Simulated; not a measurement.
# Co4, PBE: a self-consistent calculation at fixed positions

Program: an electronic-structure code (development build), plane waves with its own PAW datasets. The cell is strained, with displaced atoms. It was generated, and needn't be a real material.

## Input

Lengths are in Å, energies in eV and positions fractional. Keys for the starting density, mixing and convergence are left out.

```yaml
crystal:
  lattice:
    - [3.723003, 2.139952, 0.000819]
    - [-1.24018, 2.138529, -0.005083]
    - [2.486383, -0.006054, 4.001087]
  atoms:
    - { symbol: Co, position: [0.009245, 0.626152, 0.220872] }
    - { symbol: Co, position: [0.542099, 0.236573, 0.238092] }
    - { symbol: Co, position: [0.474696, 0.818324, 0.74424] }
    - { symbol: Co, position: [0.939232, 0.42898, 0.715239] }
kpoints:
  mp_grid: { grid: [5, 7, 5], shift: [0.0, 0.0, 0.5] }
magnetization:
  spin_polarized: false
scf:
  occupations: { method: fermi_dirac }
  lower_state_search: "off"
hamiltonian:
  pseudopotentials: { kind: paw }
  xc: pbe
basis:
  ecutwfc: 420
```

## Result

- Free energy: -20503.2301 eV per cell, -5125.8075 eV per atom (its zero depends on the PAW datasets)
- Energy extrapolated to zero smearing: -20503.0520 eV per cell
- Valence electrons: 68
- k-points at the start of the run: 88
- Spin: not polarised

Electrons near each atom are the smooth valence density's integral over a sphere (radii in Å: Co 1.39). The spheres may overlap, only waves up to 11 Å⁻¹ are summed, and the values aren't ionic charges.

| Atom | Electrons |
|---|---|
| Co 1 | 17.20 |
| Co 2 | 17.13 |
| Co 3 | 17.21 |
| Co 4 | 17.21 |

Long-wave Fourier components of the smooth valence density, as its integral over the cell times exp(-iG·r), in electrons:

| h k l | d, Å | Re | Im |
|---|---|---|---|
| 0 0 1 | 3.998 | 0.05 | -0.07 |
| 1 0 1 | 3.784 | -0.81 | -2.32 |
| 1 0 0 | 3.783 | -0.37 | 5.84 |
| 0 1 -1 | 2.365 | 9.15 | -0.29 |
| 0 1 0 | 2.359 | -12.0 | 2.11 |
| 1 0 2 | 2.265 | 3.49 | -9.72 |
| 1 0 -1 | 2.264 | -0.57 | 0.37 |
| 2 0 1 | 2.147 | -15.7 | -4.07 |
| 1 -1 1 | 2.146 | -24.4 | -7.00 |
| 1 1 0 | 2.139 | -14.3 | 0.35 |
| 0 0 2 | 1.999 | -36.4 | -9.53 |
| 1 -1 2 | 1.894 | 19.9 | 13.1 |
| 2 0 2 | 1.892 | -28.8 | -10.8 |
| 2 0 0 | 1.891 | 31.9 | 3.47 |

This state isn't known to be the ground state.
